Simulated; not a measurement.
# Cs2F6Pt, PBE: a self-consistent calculation at fixed positions

Program: an electronic-structure code (development build), plane waves with its own PAW datasets. The cell is a known structure type with other elements put in, at an estimated volume. It was generated, and needn't be a real material.

## Input

Lengths are in Å, energies in eV and positions fractional. Keys for the starting density, mixing and convergence are left out.

```yaml
crystal:
  lattice:
    - [0.0, 4.341323, 4.341323]
    - [4.341323, 0.0, 4.341323]
    - [4.341323, 4.341323, 0.0]
  atoms:
    - { symbol: Cs, position: [0.25, 0.25, 0.25] }
    - { symbol: Cs, position: [0.75, 0.75, 0.75] }
    - { symbol: F, position: [0.2392, 0.2392, 0.7608] }
    - { symbol: F, position: [0.7608, 0.7608, 0.2392] }
    - { symbol: F, position: [0.7608, 0.2392, 0.2392] }
    - { symbol: F, position: [0.2392, 0.7608, 0.7608] }
    - { symbol: F, position: [0.2392, 0.7608, 0.2392] }
    - { symbol: F, position: [0.7608, 0.2392, 0.7608] }
    - { symbol: Pt, position: [0.0, 0.0, 0.0] }
kpoints:
  mp_grid: { grid: [4, 4, 4], shift: [0.0, 0.0, 0.0] }
magnetization:
  spin_polarized: false
scf:
  occupations: { method: fermi_dirac, width: 0.0658 }
  lower_state_search: "off"
hamiltonian:
  pseudopotentials: { kind: paw }
  xc: pbe
basis:
  ecutwfc: 420
```

## Result

- Free energy: -28716.7107 eV per cell, -3190.7456 eV per atom (its zero depends on the PAW datasets)
- Energy extrapolated to zero smearing: -28716.7107 eV per cell
- Valence electrons: 78
- k-points at the start of the run: 8
- Spin: not polarised

Electrons near each atom are the smooth valence density's integral over a sphere (radii in Å: Cs 1.40, F 0.96, Pt 1.40). The spheres may overlap, only waves up to 11 Å⁻¹ are summed, and the values aren't ionic charges.

| Atom | Electrons |
|---|---|
| Cs 1 | 6.72 |
| Cs 2 | 6.72 |
| F 3 | 6.62 |
| F 4 | 6.62 |
| F 5 | 6.62 |
| F 6 | 6.62 |
| F 7 | 6.62 |
| F 8 | 6.62 |
| Pt 9 | 16.83 |

Long-wave Fourier components of the smooth valence density, as the integral over the cell of the density times exp(-iG·r), in electrons:

| h k l | d, Å | Re | Im |
|---|---|---|---|
| 0 0 1 | 5.013 | 17.0 | 0.00 |
| 0 1 0 | 5.013 | 17.0 | 0.00 |
| 1 0 0 | 5.013 | 17.0 | 0.00 |
| 1 1 1 | 5.013 | 17.0 | 0.00 |
| 0 1 1 | 4.341 | 15.9 | 0.00 |
| 1 0 1 | 4.341 | 15.9 | 0.00 |
| 1 1 0 | 4.341 | 15.9 | 0.00 |
| 0 1 -1 | 3.070 | 6.22 | 0.00 |
| 1 0 -1 | 3.070 | 6.22 | 0.00 |
| 1 1 2 | 3.070 | 6.22 | 0.00 |
| 1 -1 0 | 3.070 | 6.22 | 0.00 |
| 1 2 1 | 3.070 | 6.22 | 0.00 |
| 2 1 1 | 3.070 | 6.22 | 0.00 |
| 0 1 2 | 2.618 | 8.60 | 0.00 |

This state isn't known to be the ground state.
